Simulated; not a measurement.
# SnTl2As2S6, PBE: a self-consistent calculation at fixed positions

Program: an electronic-structure code (development build), plane waves with its own PAW datasets. The cell is strained, with displaced atoms. It was generated, and needn't be a real material.

## Input

Lengths are in Å, energies in eV and positions fractional. Keys for the starting density, mixing and convergence are left out.

```yaml
crystal:
  lattice:
    - [6.691524, -0.075013, -0.069364]
    - [-3.410725, 6.047877, -0.010613]
    - [-0.07439, -0.056092, 7.264089]
  atoms:
    - { symbol: Sn, position: [0.982482, 0.972445, 0.020367] }
    - { symbol: Tl, position: [0.336052, 0.629043, 0.404097] }
    - { symbol: Tl, position: [0.672504, 0.352417, 0.607306] }
    - { symbol: As, position: [0.312216, 0.658312, 0.933686] }
    - { symbol: As, position: [0.713275, 0.3466, 0.064563] }
    - { symbol: S, position: [0.208815, 0.353014, 0.753454] }
    - { symbol: S, position: [0.690948, 0.882585, 0.757209] }
    - { symbol: S, position: [0.181977, 0.780151, 0.743816] }
    - { symbol: S, position: [0.755335, 0.643035, 0.203764] }
    - { symbol: S, position: [0.359325, 0.099314, 0.251105] }
    - { symbol: S, position: [0.895603, 0.252082, 0.224133] }
kpoints:
  mp_grid: { grid: [3, 3, 3], shift: [0.5, 0.5, 0.0] }
magnetization:
  spin_polarized: false
scf:
  occupations: { method: fermi_dirac }
  lower_state_search: "off"
hamiltonian:
  pseudopotentials: { kind: paw }
  xc: pbe
basis:
  ecutwfc: 420
```

## Result

- Free energy: -44038.0579 eV per cell, -4003.4598 eV per atom (its zero depends on the PAW datasets)
- Energy extrapolated to zero smearing: -44038.0409 eV per cell
- Valence electrons: 106
- k-points at the start of the run: 14
- Spin: not polarised

Electrons near each atom are the smooth valence density's integral over a sphere (radii in Å: Sn 1.40, Tl 1.40, As 1.40, S 1.32). The spheres may overlap, only waves up to 11 Å⁻¹ are summed, and the values aren't ionic charges.

| Atom | Electrons |
|---|---|
| Sn 1 | 12.09 |
| Tl 2 | 11.16 |
| Tl 3 | 11.12 |
| As 4 | 14.28 |
| As 5 | 14.40 |
| S 6 | 5.24 |
| S 7 | 5.17 |
| S 8 | 5.49 |
| S 9 | 5.43 |
| S 10 | 5.12 |
| S 11 | 5.54 |

Long-wave Fourier components of the smooth valence density, as the integral over the cell of the density times exp(-iG·r), in electrons:

| h k l | d, Å | Re | Im |
|---|---|---|---|
| 0 0 1 | 7.262 | 21.6 | -0.36 |
| 0 1 0 | 6.009 | -14.6 | 1.70 |
| 1 -1 0 | 5.901 | -10.8 | 2.34 |
| 1 0 0 | 5.790 | -4.53 | 1.58 |
| 0 1 -1 | 4.665 | 13.4 | 3.03 |
| 1 -1 -1 | 4.604 | 8.23 | 1.05 |
| 0 1 1 | 4.595 | 0.86 | 1.78 |
| 1 0 -1 | 4.585 | 4.89 | 5.28 |
| 1 -1 1 | 4.556 | -2.86 | -2.03 |
| 1 0 1 | 4.472 | 18.0 | 2.20 |
| 0 0 2 | 3.631 | 8.88 | -5.18 |
| 1 -2 0 | 3.471 | 38.3 | -7.02 |
| 1 1 0 | 3.404 | 37.9 | -0.87 |
| 2 -1 0 | 3.345 | 37.3 | 1.30 |

This state isn't known to be the ground state.
